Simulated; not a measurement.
# BO, ωPBEh: a self-consistent calculation at fixed positions

Program: an electronic-structure code (development build), plane waves with its own PAW datasets. The cell is a known structure type with other elements put in, then strained and with its atoms displaced. It was generated, and needn't be a real material.

## Input

Lengths are in Å, energies in eV and positions fractional. Keys for the starting density, mixing and convergence are left out.

```yaml
crystal:
  lattice:
    - [-0.013454, 1.764042, 1.820402]
    - [1.856105, 0.042571, 1.764377]
    - [1.932833, 1.784746, -0.034158]
  atoms:
    - { symbol: B, position: [0.985118, 0.962007, 0.06416] }
    - { symbol: O, position: [0.266253, 0.283509, 0.227324] }
kpoints:
  mp_grid: { grid: [5, 6, 5], shift: [0, 0, 0] }
magnetization:
  spin_polarized: false
scf:
  occupations: { method: cold, width: 0.0604 }
hamiltonian:
  pseudopotentials: { kind: paw }
  xc: wpbeh
basis:
  ecutwfc: 420
```

## Result

The hybrid ran on the mesh above. Its free energy and density were then corrected to a 8×9×8 mesh, by adding the change that a PBE run showed between the two meshes.

- Free energy: -719.8333 eV per cell, -359.9166 eV per atom (its zero depends on the PAW datasets)
- Valence electrons: 9
- k-points at the start of the run: 76
- Spin: not polarised

Electrons near each atom are the smooth valence density's integral over a sphere (radii in Å: B 1.15, O 0.95). The spheres may overlap, only waves up to 11 Å⁻¹ are summed, and the values aren't ionic charges.

| Atom | Electrons |
|---|---|
| B 1 | 4.32 |
| O 2 | 6.09 |

Long-wave Fourier components of the smooth valence density, as its integral over the cell times exp(-iG·r), in electrons:

| h k l | d, Å | Re | Im |
|---|---|---|---|
| 0 0 1 | 2.147 | 0.98 | -3.38 |
| 1 0 0 | 2.116 | 0.28 | -3.13 |
| 1 1 1 | 2.099 | 1.12 | 3.12 |
| 0 1 0 | 2.034 | -0.15 | -2.89 |
| 0 1 1 | 1.899 | -2.50 | 0.14 |
| 1 1 0 | 1.808 | -2.26 | 0.96 |
| 1 0 1 | 1.752 | -2.33 | -0.18 |
| 1 0 -1 | 1.342 | 1.44 | -0.32 |
| 1 1 2 | 1.311 | 1.35 | -0.04 |
| 1 2 1 | 1.278 | 1.11 | -0.43 |
| 2 1 1 | 1.267 | 1.16 | -0.31 |
| 1 -1 0 | 1.266 | 1.12 | 0.12 |
| 0 1 -1 | 1.250 | 1.03 | -0.39 |
| 0 1 2 | 1.157 | -0.10 | 0.95 |

This state isn't known to be the ground state.
